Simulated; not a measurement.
# F6AgSn, PBE: a self-consistent calculation at fixed positions

Program: an electronic-structure code (development build), plane waves with its own PAW datasets. The cell is strained, with displaced atoms. It was generated, and needn't be a real material.

## Input

Lengths are in Å, energies in eV and positions fractional. Keys for the starting density, mixing and convergence are left out.

```yaml
crystal:
  lattice:
    - [5.244369, 0.0079, -0.054561]
    - [-2.54168, 4.542464, 0.057583]
    - [0.013625, -2.677987, 4.84993]
  atoms:
    - { symbol: F, position: [0.19691, 0.801388, 0.723048] }
    - { symbol: F, position: [0.754461, 0.150147, 0.265804] }
    - { symbol: F, position: [0.596995, 0.417503, 0.735711] }
    - { symbol: F, position: [0.376343, 0.552533, 0.266711] }
    - { symbol: F, position: [0.891479, 0.139143, 0.711935] }
    - { symbol: F, position: [0.145963, 0.822772, 0.233094] }
    - { symbol: Ag, position: [0.023251, 0.010557, 0.017476] }
    - { symbol: Sn, position: [0.474734, 0.951104, 0.433207] }
kpoints:
  mp_grid: { grid: [4, 5, 4], shift: [0.5, 0.5, 0.0] }
magnetization:
  spin_polarized: false
scf:
  occupations: { method: fermi_dirac, width: 0.02 }
  lower_state_search: "off"
hamiltonian:
  pseudopotentials: { kind: paw }
  xc: pbe
basis:
  ecutwfc: 420
```

## Result

- Free energy: -18459.7436 eV per cell, -2307.4679 eV per atom (its zero depends on the PAW datasets)
- Energy extrapolated to zero smearing: -18459.7361 eV per cell
- Valence electrons: 75
- k-points at the start of the run: 40
- Spin: not polarised

Electrons near each atom are the smooth valence density's integral over a sphere (radii in Å: F 0.96, Ag 1.40, Sn 1.40). The spheres may overlap, only waves up to 11 Å⁻¹ are summed, and the values aren't ionic charges.

| Atom | Electrons |
|---|---|
| F 1 | 6.65 |
| F 2 | 6.79 |
| F 3 | 6.68 |
| F 4 | 6.94 |
| F 5 | 6.64 |
| F 6 | 6.92 |
| Ag 7 | 17.94 |
| Sn 8 | 14.19 |

Long-wave Fourier components of the smooth valence density, as its integral over the cell times exp(-iG·r), in electrons:

| h k l | d, Å | Re | Im |
|---|---|---|---|
| 0 0 1 | 4.868 | 2.14 | -6.03 |
| 1 0 0 | 4.420 | 6.34 | -5.26 |
| 1 -1 0 | 4.349 | -1.98 | 0.84 |
| 0 1 -1 | 4.235 | 0.37 | 3.15 |
| 0 1 0 | 3.995 | 24.8 | 2.47 |
| 1 0 -1 | 3.807 | 27.7 | -5.90 |
| 1 -1 1 | 3.769 | 30.3 | 0.68 |
| 1 0 1 | 2.914 | 14.2 | 2.16 |
| 1 -1 -1 | 2.889 | 13.0 | -7.84 |
| 0 1 -2 | 2.739 | 16.8 | -0.49 |
| 1 1 -1 | 2.640 | 8.34 | -2.10 |
| 2 -1 0 | 2.622 | 5.18 | -0.49 |
| 1 -2 1 | 2.597 | 2.64 | 0.41 |
| 0 1 1 | 2.549 | 9.05 | -5.68 |

This state isn't known to be the ground state.
